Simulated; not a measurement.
# Er4Cr2O6, a composed functional: a self-consistent calculation at fixed positions

Program: an electronic-structure code (development build), plane waves with its own PAW datasets. The cell is a known structure type with other elements put in, at an estimated volume. It was generated, and needn't be a real material.

## Input

Lengths are in Å, energies in eV and positions fractional. Keys for the starting density, mixing and convergence are left out.

```yaml
crystal:
  lattice:
    - [2.79882156, 4.83769443, 0.0]
    - [2.79882156, -4.83769443, 0.0]
    - [1.90125945, 0.0, -5.37304276]
  atoms:
    - { symbol: Er, position: [0.33873, 0.66127, 0.5] }
    - { symbol: Er, position: [0.66127, 0.33873, 0.5] }
    - { symbol: Er, position: [0.0, 0.0, 0.5] }
    - { symbol: Er, position: [0.5, 0.5, 0.0] }
    - { symbol: Cr, position: [0.16707, 0.83293, 0.0] }
    - { symbol: Cr, position: [0.83293, 0.16707, 0.0] }
    - { symbol: O, position: [0.42431, 0.06806, 0.22461] }
    - { symbol: O, position: [0.93194, 0.57569, 0.77539] }
    - { symbol: O, position: [0.57569, 0.93194, 0.77539] }
    - { symbol: O, position: [0.06806, 0.42431, 0.22461] }
    - { symbol: O, position: [0.22026, 0.22026, 0.77229] }
    - { symbol: O, position: [0.77974, 0.77974, 0.22771] }
kpoints:
  mp_grid: { grid: [4, 4, 4], shift: [0.0, 0.0, 0.0] }
magnetization:
  spin_polarized: false
scf:
  occupations: { method: tetrahedron }
  lower_state_search: "off"
hamiltonian:
  pseudopotentials: { kind: paw }
  xc:
    exchange: { pbe: { weight: 1.0, kappa: 1.247, mu: 0.1308 } }
    correlation: lyp
basis:
  ecutwfc: 420
```

## Result

- Free energy: -57928.4652 eV per cell, -4827.3721 eV per atom (its zero depends on the PAW datasets)
- Valence electrons: 152
- k-points at the start of the run: 24
- Spin: not polarised

Electrons near each atom are the smooth valence density's integral over a sphere (radii in Å: Er 1.40, Cr 1.40, O 0.95). The spheres may overlap, only waves up to 11 Å⁻¹ are summed, and the values aren't ionic charges.

| Atom | Electrons |
|---|---|
| Er 1 | 20.34 |
| Er 2 | 20.34 |
| Er 3 | 20.34 |
| Er 4 | 20.36 |
| Cr 5 | 13.41 |
| Cr 6 | 13.41 |
| O 7 | 5.68 |
| O 8 | 5.68 |
| O 9 | 5.68 |
| O 10 | 5.68 |
| O 11 | 5.69 |
| O 12 | 5.69 |

Long-wave Fourier components of the smooth valence density, as its integral over the cell times exp(-iG·r), in electrons:

| h k l | d, Å | Re | Im |
|---|---|---|---|
| 0 0 1 | 5.373 | -8.54 | 0.00 |
| 1 -1 0 | 4.838 | 6.14 | 0.00 |
| 0 1 0 | 4.633 | -5.41 | 0.00 |
| 1 0 0 | 4.633 | -5.41 | 0.00 |
| 0 1 1 | 4.163 | -3.81 | 0.00 |
| 1 0 1 | 4.163 | -3.81 | 0.00 |
| 1 -1 1 | 3.595 | 3.20 | 0.00 |
| 1 -1 -1 | 3.595 | 3.20 | 0.00 |
| 0 1 -1 | 3.090 | -5.26 | 0.00 |
| 1 0 -1 | 3.090 | -5.26 | 0.00 |
| 1 1 1 | 2.761 | -11.4 | 0.00 |
| 1 -2 0 | 2.752 | 10.9 | 0.00 |
| 2 -1 0 | 2.752 | 10.9 | 0.00 |
| 0 1 2 | 2.691 | -7.37 | 0.00 |

This state isn't known to be the ground state.
